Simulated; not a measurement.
# Pd4P2Sr4, a composed functional: a self-consistent calculation at fixed positions

Program: an electronic-structure code (development build), plane waves with its own PAW datasets. The cell is a known structure type with other elements put in, at an estimated volume. It was generated, and needn't be a real material.

## Input

Lengths are in Å, energies in eV and positions fractional. Keys for the starting density, mixing and convergence are left out.

```yaml
crystal:
  lattice:
    - [4.98999401, 2.91099189, 0.0]
    - [4.98999401, -2.91099189, 0.0]
    - [1.83869656, 0.0, -7.85785036]
  atoms:
    - { symbol: Pd, position: [0.27382, 0.99836, 0.99744] }
    - { symbol: Pd, position: [0.00164, 0.72618, 0.50256] }
    - { symbol: Pd, position: [0.72618, 0.00164, 0.00256] }
    - { symbol: Pd, position: [0.99836, 0.27382, 0.49744] }
    - { symbol: P, position: [0.1312, 0.8688, 0.75] }
    - { symbol: P, position: [0.8688, 0.1312, 0.25] }
    - { symbol: Sr, position: [0.49302, 0.21062, 0.64778] }
    - { symbol: Sr, position: [0.78938, 0.50698, 0.85222] }
    - { symbol: Sr, position: [0.50698, 0.78938, 0.35222] }
    - { symbol: Sr, position: [0.21062, 0.49302, 0.14778] }
kpoints:
  mp_grid: { grid: [4, 4, 3], shift: [0.5, 0.5, 0.0] }
magnetization:
  spin_polarized: false
scf:
  occupations: { method: fermi_dirac }
  lower_state_search: "off"
hamiltonian:
  pseudopotentials: { kind: paw }
  xc:
    exchange: { pbe: { weight: 1.0, kappa: 1.183, mu: 0.1176 } }
    correlation: { pbe: { weight: 1.0, beta: 0.0465 } }
basis:
  ecutwfc: 420
```

## Result

- Free energy: -43057.1229 eV per cell, -4305.7123 eV per atom (its zero depends on the PAW datasets)
- Energy extrapolated to zero smearing: -43057.0250 eV per cell
- Valence electrons: 122
- k-points at the start of the run: 16
- Spin: not polarised

Electrons near each atom are the smooth valence density's integral over a sphere (radii in Å: Pd 1.40, P 1.39, Sr 1.40). The spheres may overlap, only waves up to 11 Å⁻¹ are summed, and the values aren't ionic charges.

| Atom | Electrons |
|---|---|
| Pd 1 | 17.32 |
| Pd 2 | 17.32 |
| Pd 3 | 17.32 |
| Pd 4 | 17.32 |
| P 5 | 4.31 |
| P 6 | 4.31 |
| Sr 7 | 8.09 |
| Sr 8 | 8.09 |
| Sr 9 | 8.09 |
| Sr 10 | 8.09 |

Long-wave Fourier components of the smooth valence density, as its integral over the cell times exp(-iG·r), in electrons:

| h k l | d, Å | Re | Im |
|---|---|---|---|
| 0 1 0 | 4.994 | 20.0 | 0.00 |
| 1 0 0 | 4.994 | 20.0 | 0.00 |
| 1 1 0 | 4.859 | -9.80 | 0.00 |
| 0 1 1 | 4.458 | 28.6 | 0.00 |
| 1 0 1 | 4.458 | -28.6 | 0.00 |
| 0 1 -1 | 4.008 | 18.8 | 0.00 |
| 1 0 -1 | 4.008 | -18.8 | 0.00 |
| 0 0 2 | 3.929 | 43.0 | 0.00 |
| 1 1 2 | 3.465 | 11.3 | 0.00 |
| 0 1 2 | 3.280 | 11.2 | 0.00 |
| 1 0 2 | 3.280 | 11.2 | 0.00 |
| 0 1 -2 | 2.926 | 27.1 | 0.00 |
| 1 0 -2 | 2.926 | 27.1 | 0.00 |
| 1 -1 0 | 2.911 | -11.3 | 0.00 |

This state isn't known to be the ground state.
